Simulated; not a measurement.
# IYbBi2O4, r2SCAN with spin-orbit coupling: a self-consistent calculation at fixed positions

Program: an electronic-structure code (development build), plane waves with its own PAW datasets. The cell is strained, with displaced atoms. It was generated, and needn't be a real material.

## Input

Lengths are in Å, energies in eV and positions fractional. Keys for the starting density, mixing and convergence are left out.

```yaml
crystal:
  lattice:
    - [3.829924, -0.008509, 0.012811]
    - [-0.008509, 3.835172, -0.005392]
    - [0.031566, -0.013285, 9.445218]
  atoms:
    - { symbol: I, position: [0.005429, 0.019467, 0.501823] }
    - { symbol: Yb, position: [0.005879, 0.002376, 0.999189] }
    - { symbol: Bi, position: [0.499429, 0.494905, 0.744546] }
    - { symbol: Bi, position: [0.50435, 0.506967, 0.258371] }
    - { symbol: O, position: [0.507644, 0.992663, 0.863805] }
    - { symbol: O, position: [0.011037, 0.493205, 0.864298] }
    - { symbol: O, position: [0.498883, 0.00441, 0.134758] }
    - { symbol: O, position: [0.994084, 0.485244, 0.138139] }
kpoints:
  mp_grid: { grid: [5, 5, 2], shift: [0.5, 0.5, 0.0] }
magnetization:
  noncollinear: true
  spin_orbit: true
scf:
  occupations: { method: methfessel_paxton, width: 0.0212 }
hamiltonian:
  pseudopotentials: { kind: paw_fr }
  xc: r2scan
basis:
  ecutwfc: 500
```

## Result

- Free energy: -48330.7210 eV per cell, -6041.3401 eV per atom (its zero depends on the PAW datasets)
- Energy extrapolated to zero smearing: -48330.7213 eV per cell
- Valence electrons: 95
- k-points at the start of the run: 26
- Spin: spinor wavefunctions, with every site's spin moment under 0.01 μB

Electrons near each atom are the smooth valence density's integral over a sphere (radii in Å: I 1.40, Yb 1.40, Bi 1.40, O 0.95). The spheres may overlap, only waves up to 11 Å⁻¹ are summed, and the values aren't ionic charges.

| Atom | Electrons |
|---|---|
| I 1 | 15.17 |
| Yb 2 | 22.12 |
| Bi 3 | 12.79 |
| Bi 4 | 12.77 |
| O 5 | 5.75 |
| O 6 | 5.75 |
| O 7 | 5.73 |
| O 8 | 5.74 |

Long-wave Fourier components of the smooth valence density, as its integral over the cell times exp(-iG·r), in electrons:

| h k l | d, Å | Re | Im |
|---|---|---|---|
| 0 0 1 | 9.445 | 21.0 | 0.28 |
| 0 0 2 | 4.723 | 8.43 | 0.30 |
| 0 1 0 | 3.835 | 11.2 | -2.24 |
| 1 0 0 | 3.830 | 11.3 | -0.82 |
| 1 0 1 | 3.557 | 7.64 | -0.13 |
| 0 1 -1 | 3.557 | 7.18 | 0.49 |
| 0 1 1 | 3.550 | 7.67 | 1.03 |
| 1 0 -1 | 3.541 | 6.71 | -0.38 |
| 0 0 3 | 3.148 | -7.20 | 0.63 |
| 1 0 2 | 2.984 | 42.0 | -1.46 |
| 0 1 -2 | 2.981 | 42.6 | -1.08 |
| 0 1 2 | 2.973 | 41.3 | -1.86 |
| 1 0 -2 | 2.965 | 41.3 | -0.82 |
| 1 -1 0 | 2.716 | 21.7 | 1.36 |

A later search on this cell and these settings reached a lower state, so the state above isn't the ground state.
